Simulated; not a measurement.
# Si2, PBE: a self-consistent calculation at fixed positions

Program: an electronic-structure code (development build), plane waves with its own PAW datasets. The cell is a known structure type with other elements put in, then strained and with its atoms displaced. It was generated, and needn't be a real material.

## Input

Lengths are in Å, energies in eV and positions fractional. Keys for the starting density, mixing and convergence are left out.

```yaml
crystal:
  lattice:
    - [2.577448, -0.081962, -0.005194]
    - [-1.359705, 2.295812, -0.024507]
    - [-0.008309, -0.050065, 4.188239]
  atoms:
    - { symbol: Si, position: [0.33811, 0.719684, 0.222483] }
    - { symbol: Si, position: [0.715642, 0.444405, 0.789367] }
kpoints:
  mp_grid: { grid: [8, 8, 4], shift: [0.5, 0.5, 0.0] }
magnetization:
  spin_polarized: false
scf:
  occupations: { method: fermi_dirac }
  lower_state_search: "off"
hamiltonian:
  pseudopotentials: { kind: paw }
  xc: pbe
basis:
  ecutwfc: 420
```

## Result

- Free energy: -1270.0218 eV per cell, -635.0109 eV per atom (its zero depends on the PAW datasets)
- Energy extrapolated to zero smearing: -1270.0136 eV per cell
- Valence electrons: 8
- k-points at the start of the run: 128
- Spin: not polarised

Electrons near each atom are the smooth valence density's integral over a sphere (radii in Å: Si 1.40). The spheres may overlap, only waves up to 11 Å⁻¹ are summed, and the values aren't ionic charges.

| Atom | Electrons |
|---|---|
| Si 1 | 4.00 |
| Si 2 | 4.00 |

Long-wave Fourier components of the smooth valence density, as its integral over the cell times exp(-iG·r), in electrons:

| h k l | d, Å | Re | Im |
|---|---|---|---|
| 0 0 1 | 4.187 | 0.90 | -0.03 |
| 1 -1 0 | 2.298 | -0.26 | -0.10 |
| 0 1 0 | 2.251 | -0.32 | 0.18 |
| 1 0 0 | 2.176 | -0.10 | 0.02 |
| 0 0 2 | 2.094 | -0.11 | 0.01 |
| 1 -1 1 | 2.021 | 0.03 | 0.01 |
| 1 -1 -1 | 2.008 | -0.08 | -0.03 |
| 0 1 -1 | 2.003 | -0.07 | 0.04 |
| 0 1 1 | 1.963 | -0.07 | 0.05 |
| 1 0 -1 | 1.943 | -0.08 | 0.01 |
| 1 0 1 | 1.918 | 0.11 | -0.02 |
| 1 -1 2 | 1.554 | -0.30 | -0.08 |
| 0 1 -2 | 1.552 | -0.15 | 0.07 |
| 1 -1 -2 | 1.542 | -0.04 | -0.02 |

This state isn't known to be the ground state.
